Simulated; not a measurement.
# W8B15, PBE: a self-consistent calculation at fixed positions

Program: an electronic-structure code (development build), plane waves with its own PAW datasets. The cell is a crystal's, with a point defect. It was generated, and needn't be a real material.

## Input

Lengths are in Å, energies in eV and positions fractional. Keys for the starting density, mixing and convergence are left out.

```yaml
crystal:
  lattice:
    - [6.387023, -0.124875, -0.151637]
    - [-3.301657, 5.26017, 0.147281]
    - [-0.153143, 0.083337, 6.156053]
  atoms:
    - { symbol: W, position: [0.986461, 0.975669, 0.03871] }
    - { symbol: W, position: [0.009613, 0.994178, 0.46912] }
    - { symbol: W, position: [0.983069, 0.483032, 0.973894] }
    - { symbol: W, position: [0.990252, 0.509266, 0.511456] }
    - { symbol: W, position: [0.534547, 0.036199, 0.019365] }
    - { symbol: W, position: [0.494461, 0.006375, 0.523055] }
    - { symbol: W, position: [0.496764, 0.504281, 0.98385] }
    - { symbol: W, position: [0.504089, 0.467409, 0.516119] }
    - { symbol: B, position: [0.174534, 0.343249, 0.276077] }
    - { symbol: B, position: [0.197949, 0.367021, 0.751532] }
    - { symbol: B, position: [0.159659, 0.846051, 0.243316] }
    - { symbol: B, position: [0.162861, 0.831035, 0.76942] }
    - { symbol: B, position: [0.68339, 0.358745, 0.230153] }
    - { symbol: B, position: [0.671109, 0.323368, 0.740819] }
    - { symbol: B, position: [0.66993, 0.826563, 0.245507] }
    - { symbol: B, position: [0.69182, 0.813923, 0.760308] }
    - { symbol: B, position: [0.316523, 0.145672, 0.256469] }
    - { symbol: B, position: [0.356837, 0.161214, 0.760227] }
    - { symbol: B, position: [0.308079, 0.65618, 0.273212] }
    - { symbol: B, position: [0.851118, 0.183256, 0.244023] }
    - { symbol: B, position: [0.842891, 0.176764, 0.749437] }
    - { symbol: B, position: [0.839543, 0.683755, 0.260494] }
    - { symbol: B, position: [0.835784, 0.662473, 0.771169] }
kpoints:
  mp_grid: { grid: [4, 4, 3], shift: [0.5, 0.0, 0.5] }
magnetization:
  spin_polarized: false
scf:
  occupations: { method: cold, width: 0.1617 }
  lower_state_search: "off"
hamiltonian:
  pseudopotentials: { kind: paw }
  xc: pbe
basis:
  ecutwfc: 420
```

## Result

- Free energy: -85413.9009 eV per cell, -3713.6479 eV per atom (its zero depends on the PAW datasets)
- Energy extrapolated to zero smearing: -85413.8969 eV per cell
- Valence electrons: 157
- k-points at the start of the run: 24
- Spin: not polarised

Electrons near each atom are the smooth valence density's integral over a sphere (radii in Å: W 1.40, B 1.15). The spheres may overlap, only waves up to 11 Å⁻¹ are summed, and the values aren't ionic charges.

| Atom | Electrons |
|---|---|
| W 1 | 13.35 |
| W 2 | 13.23 |
| W 3 | 13.19 |
| W 4 | 13.01 |
| W 5 | 13.03 |
| W 6 | 12.85 |
| W 7 | 13.00 |
| W 8 | 13.08 |
| B 9 | 3.65 |
| B 10 | 3.18 |
| B 11 | 3.91 |
| B 12 | 3.44 |
| B 13 | 3.52 |
| B 14 | 4.04 |
| B 15 | 3.53 |
| B 16 | 3.44 |
| B 17 | 3.78 |
| B 18 | 3.68 |
| B 19 | 3.34 |
| B 20 | 3.59 |
| B 21 | 3.51 |
| B 22 | 4.03 |
| B 23 | 3.83 |

Long-wave Fourier components of the smooth valence density, as its integral over the cell times exp(-iG·r), in electrons:

| h k l | d, Å | Re | Im |
|---|---|---|---|
| 0 0 1 | 6.149 | 0.19 | -2.05 |
| 1 -1 0 | 5.533 | 1.14 | -9.19 |
| 1 0 0 | 5.342 | 2.31 | 6.06 |
| 0 1 0 | 5.193 | 0.14 | -4.67 |
| 1 -1 -1 | 4.231 | -1.75 | 8.40 |
| 1 0 -1 | 4.087 | 1.88 | 8.93 |
| 0 1 1 | 4.019 | 2.17 | -7.36 |
| 1 -1 1 | 4.005 | 1.84 | -0.51 |
| 1 0 1 | 3.980 | -1.81 | 0.16 |
| 0 1 -1 | 3.918 | -2.20 | 7.89 |
| 2 -1 0 | 3.189 | -1.16 | -1.80 |
| 1 -2 0 | 3.094 | -0.88 | -4.75 |
| 0 0 2 | 3.075 | 36.1 | -1.76 |
| 1 1 0 | 2.994 | -0.67 | 4.83 |

This state isn't known to be the ground state.
